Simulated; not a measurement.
# Se2Hg4, r2SCAN: a self-consistent calculation at fixed positions

Program: an electronic-structure code (development build), plane waves with its own PAW datasets. The cell is a known structure type with other elements put in, then strained and with its atoms displaced. It was generated, and needn't be a real material.

## Input

Lengths are in Å, energies in eV and positions fractional. Keys for the starting density, mixing and convergence are left out.

```yaml
crystal:
  lattice:
    - [-0.012368, 5.204679, 5.119551]
    - [5.080457, 0.053086, 5.054096]
    - [5.053887, 5.112655, 0.079656]
  atoms:
    - { symbol: Se, position: [0.004398, 0.979847, 0.005766] }
    - { symbol: Se, position: [0.232175, 0.282027, 0.254973] }
    - { symbol: Hg, position: [0.079204, 0.107839, 0.143089] }
    - { symbol: Hg, position: [0.632274, 0.115441, 0.127372] }
    - { symbol: Hg, position: [0.097924, 0.142095, 0.619448] }
    - { symbol: Hg, position: [0.137049, 0.610885, 0.123435] }
kpoints:
  mp_grid: { grid: [3, 3, 3], shift: [0.5, 0.5, 0.5] }
magnetization:
  spin_polarized: false
scf:
  occupations: { method: methfessel_paxton, width: 0.1302 }
  lower_state_search: "off"
hamiltonian:
  pseudopotentials: { kind: paw }
  xc: r2scan
basis:
  ecutwfc: 500
```

## Result

- Free energy: -66250.8963 eV per cell, -11041.8160 eV per atom (its zero depends on the PAW datasets)
- Energy extrapolated to zero smearing: -66250.8955 eV per cell
- Valence electrons: 112
- k-points at the start of the run: 14
- Spin: not polarised

Electrons near each atom are the smooth valence density's integral over a sphere (radii in Å: Se 1.40, Hg 1.40). The spheres may overlap, only waves up to 11 Å⁻¹ are summed, and the values aren't ionic charges.

| Atom | Electrons |
|---|---|
| Se 1 | 16.88 |
| Se 2 | 16.95 |
| Hg 3 | 19.13 |
| Hg 4 | 18.95 |
| Hg 5 | 19.12 |
| Hg 6 | 19.62 |

Long-wave Fourier components of the smooth valence density, as its integral over the cell times exp(-iG·r), in electrons:

| h k l | d, Å | Re | Im |
|---|---|---|---|
| 1 0 0 | 5.935 | 45.0 | -33.2 |
| 1 1 1 | 5.916 | 42.8 | 38.1 |
| 0 1 0 | 5.834 | 35.4 | -36.9 |
| 0 0 1 | 5.794 | 36.2 | -41.0 |
| 1 0 1 | 5.130 | -0.68 | -2.10 |
| 0 1 1 | 5.073 | 0.48 | 4.31 |
| 1 1 0 | 5.045 | 7.08 | 3.87 |
| 2 1 1 | 3.650 | 25.8 | -3.78 |
| 1 -1 0 | 3.621 | 22.9 | 12.2 |
| 1 1 2 | 3.594 | 24.2 | -5.50 |
| 1 2 1 | 3.583 | 24.4 | -7.82 |
| 1 0 -1 | 3.572 | 22.8 | 4.65 |
| 0 1 -1 | 3.547 | 23.5 | 4.95 |
| 2 0 1 | 3.116 | -10.3 | -6.35 |

This state isn't known to be the ground state.
